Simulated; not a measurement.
# ScAu, PBE: a self-consistent calculation at fixed positions

Program: an electronic-structure code (development build), plane waves with its own PAW datasets. The cell is a known structure type with other elements put in, at an estimated volume. It was generated, and needn't be a real material.

## Input

Lengths are in Å, energies in eV and positions fractional. Keys for the starting density, mixing and convergence are left out.

```yaml
crystal:
  lattice:
    - [3.360619, 0.0, 0.0]
    - [0.0, 3.360619, 0.0]
    - [0.0, 0.0, 3.360619]
  atoms:
    - { symbol: Sc, position: [0.5, 0.5, 0.5] }
    - { symbol: Au, position: [0.0, 0.0, 0.0] }
kpoints:
  mp_grid: { grid: [5, 5, 5], shift: [0.5, 0.5, 0.5] }
magnetization:
  spin_polarized: false
scf:
  occupations: { method: fermi_dirac }
  lower_state_search: "off"
hamiltonian:
  pseudopotentials: { kind: paw }
  xc: pbe
basis:
  ecutwfc: 420
```

## Result

- Free energy: -15286.7123 eV per cell, -7643.3562 eV per atom (its zero depends on the PAW datasets)
- Energy extrapolated to zero smearing: -15286.6697 eV per cell
- Valence electrons: 30
- k-points at the start of the run: 10
- Spin: not polarised

Electrons near each atom are the smooth valence density's integral over a sphere (radii in Å: Sc 1.40, Au 1.40). The spheres may overlap, only waves up to 11 Å⁻¹ are summed, and the values aren't ionic charges.

| Atom | Electrons |
|---|---|
| Sc 1 | 9.56 |
| Au 2 | 17.95 |

Long-wave Fourier components of the smooth valence density, as its integral over the cell times exp(-iG·r), in electrons:

| h k l | d, Å | Re | Im |
|---|---|---|---|
| 0 0 1 | 3.361 | 5.96 | 0.00 |
| 0 1 0 | 3.361 | 5.96 | 0.00 |
| 1 0 0 | 3.361 | 5.96 | 0.00 |
| 0 1 1 | 2.376 | 14.1 | 0.00 |
| 0 1 -1 | 2.376 | 14.1 | 0.00 |
| 1 0 1 | 2.376 | 14.1 | 0.00 |
| 1 0 -1 | 2.376 | 14.1 | 0.00 |
| 1 1 0 | 2.376 | 14.1 | 0.00 |
| 1 -1 0 | 2.376 | 14.1 | 0.00 |
| 1 1 1 | 1.940 | 2.64 | 0.00 |
| 1 1 -1 | 1.940 | 2.64 | 0.00 |
| 1 -1 1 | 1.940 | 2.64 | 0.00 |
| 1 -1 -1 | 1.940 | 2.64 | 0.00 |
| 0 0 2 | 1.680 | 8.02 | 0.00 |

This state isn't known to be the ground state.
